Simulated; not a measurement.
# Cu4S2O10, PBE +U: a self-consistent calculation at fixed positions

Program: an electronic-structure code (development build), plane waves with its own PAW datasets. The cell is strained, with displaced atoms. It was generated, and needn't be a real material.

## Input

Lengths are in Å, energies in eV and positions fractional. Keys for the starting density, mixing and convergence are left out.

```yaml
crystal:
  lattice:
    - [4.776275, 3.165518, -0.040331]
    - [4.829276, -3.244111, 0.011405]
    - [-0.567202, -3.146951, -6.287453]
  atoms:
    - { symbol: Cu, position: [0.501035, 0.990559, 0.982812] }
    - { symbol: Cu, position: [0.004344, 0.515614, 0.00018] }
    - { symbol: Cu, position: [0.833079, 0.095518, 0.778824] }
    - { symbol: Cu, position: [0.1329, 0.925117, 0.214326] }
    - { symbol: S, position: [0.281907, 0.608179, 0.666531] }
    - { symbol: S, position: [0.700257, 0.393623, 0.302014] }
    - { symbol: O, position: [0.499582, 0.711016, 0.78562] }
    - { symbol: O, position: [0.531568, 0.282971, 0.247983] }
    - { symbol: O, position: [0.850607, 0.281746, 0.558342] }
    - { symbol: O, position: [0.158452, 0.707183, 0.463126] }
    - { symbol: O, position: [0.13268, 0.140538, 0.983847] }
    - { symbol: O, position: [0.855977, 0.855043, 0.019858] }
    - { symbol: O, position: [0.418374, 0.283699, 0.742988] }
    - { symbol: O, position: [0.949484, 0.32031, 0.251314] }
    - { symbol: O, position: [0.592043, 0.686274, 0.257577] }
    - { symbol: O, position: [0.047405, 0.647906, 0.753877] }
kpoints:
  mp_grid: { grid: [4, 4, 3], shift: [0.5, 0.0, 0.0] }
magnetization:
  spin_polarized: true
scf:
  occupations: { method: fermi_dirac, width: 0.0535 }
hamiltonian:
  pseudopotentials: { kind: paw }
  xc: pbe
  hubbard:
    projectors: all-electron-ortho-atomic
    sites: [{ species: Cu, l: d, u_eff: 2.35 }]
basis:
  ecutwfc: 420
```

## Result

- Free energy: -33963.2734 eV per cell, -2122.7046 eV per atom (its zero depends on the PAW datasets)
- Energy extrapolated to zero smearing: -33963.2731 eV per cell
- Valence electrons: 148
- k-points at the start of the run: 24
- Spin: collinear
- Total spin moment of the cell: about 0.0 μB

Electrons near each atom are the smooth valence density's integral over a sphere (radii in Å: Cu 1.40, S 1.32, O 0.95). The spheres may overlap, only waves up to 11 Å⁻¹ are summed, and the values aren't ionic charges. The spin moments are the program's own, from other spheres that don't overlap.

| Atom | Electrons | Spin moment, μB |
|---|---|---|
| Cu 1 | 19.07 | -0.53 |
| Cu 2 | 18.86 | 0.58 |
| Cu 3 | 19.09 | -0.58 |
| Cu 4 | 18.95 | 0.53 |
| S 5 | 9.35 | 0.00 |
| S 6 | 10.03 | 0.00 |
| O 7 | 5.66 | 0.00 |
| O 8 | 6.08 | 0.00 |
| O 9 | 5.84 | -0.05 |
| O 10 | 6.26 | 0.01 |
| O 11 | 5.66 | 0.08 |
| O 12 | 5.75 | 0.02 |
| O 13 | 5.76 | -0.08 |
| O 14 | 5.90 | 0.04 |
| O 15 | 5.89 | -0.02 |
| O 16 | 5.81 | 0.04 |

Long-wave Fourier components of the smooth valence density, as its integral over the cell times exp(-iG·r), in electrons:

| h k l | d, Å | Re | Im |
|---|---|---|---|
| 0 0 1 | 6.314 | 39.6 | 2.24 |
| 0 1 0 | 5.053 | 15.7 | -0.18 |
| 1 0 -1 | 4.942 | 16.5 | 4.44 |
| 0 1 1 | 4.824 | 24.0 | 4.31 |
| 1 0 0 | 4.816 | 21.1 | 3.26 |
| 1 1 0 | 4.783 | 7.08 | 1.92 |
| 1 1 -1 | 3.990 | -13.3 | 4.04 |
| 1 1 1 | 3.657 | -56.5 | -4.63 |
| 0 1 -1 | 3.420 | 7.65 | 2.44 |
| 1 0 -2 | 3.353 | 11.2 | 2.56 |
| 1 0 1 | 3.237 | -7.45 | -3.05 |
| 0 1 2 | 3.212 | -6.12 | 7.85 |
| 1 -1 -1 | 3.204 | 19.9 | 7.23 |
| 0 0 2 | 3.157 | -11.6 | 2.13 |

This state isn't known to be the ground state.
